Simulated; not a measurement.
# I2, a composed functional: a self-consistent calculation at fixed positions

Program: an electronic-structure code (development build), plane waves with its own PAW datasets. The system is an isolated atom, molecule or cluster in a periodic box.

## Input

Lengths are in Å, energies in eV and positions fractional. Keys for the starting density, mixing and convergence are left out.

```yaml
crystal:
  lattice:
    - [10.5867, 0.0, 0.0]
    - [0.0, 12.487285, 0.0]
    - [0.0, 0.0, 11.86154]
  atoms:
    - { symbol: I, position: [0.276249, 0.175247, 0.475026] }
    - { symbol: I, position: [0.216746, 0.010016, 0.273421] }
kpoints:
  mp_grid: { grid: [1, 1, 1], shift: [0.0, 0.0, 0.0] }
magnetization:
  spin_polarized: false
scf:
  occupations: { method: methfessel_paxton, width: 0.0273 }
  lower_state_search: "off"
hamiltonian:
  pseudopotentials: { kind: paw }
  xc: { exchange: { b88: 0.63, rpw86: 0.37 }, correlation: vwn5 }
basis:
  ecutwfc: 420
```

## Result

- Free energy: -15215.0058 eV per cell, -7607.5029 eV per atom (its zero depends on the PAW datasets)
- Energy extrapolated to zero smearing: -15215.0058 eV per cell
- Valence electrons: 34
- k-points at the start of the run: 1
- Spin: not polarised

Electrons near each atom are the smooth valence density's integral over a sphere (radii in Å: I 1.40). The spheres may overlap, only waves up to 11 Å⁻¹ are summed, and the values aren't ionic charges.

| Atom | Electrons |
|---|---|
| I 1 | 14.88 |
| I 2 | 14.88 |

Long-wave Fourier components of the smooth valence density, as its integral over the cell times exp(-iG·r), in electrons:

| h k l | d, Å | Re | Im |
|---|---|---|---|
| 0 1 0 | 12.487 | 23.8 | -15.7 |
| 0 0 1 | 11.861 | -18.6 | -18.7 |
| 1 0 0 | 10.587 | 0.70 | -31.7 |
| 0 1 1 | 8.600 | -12.7 | -2.68 |
| 0 1 -1 | 8.600 | -6.15 | 30.6 |
| 1 1 0 | 8.075 | -12.6 | -20.1 |
| 1 -1 0 | 8.075 | 16.7 | -24.2 |
| 1 0 1 | 7.898 | -15.4 | 14.6 |
| 1 0 -1 | 7.898 | 19.4 | 20.1 |
| 1 1 1 | 6.675 | -1.60 | 6.83 |
| 1 1 -1 | 6.675 | 29.1 | 6.52 |
| 1 -1 1 | 6.675 | -28.1 | 5.01 |
| 1 -1 -1 | 6.675 | 3.18 | 16.9 |
| 0 2 0 | 6.244 | 5.96 | -13.8 |

This state isn't known to be the ground state.
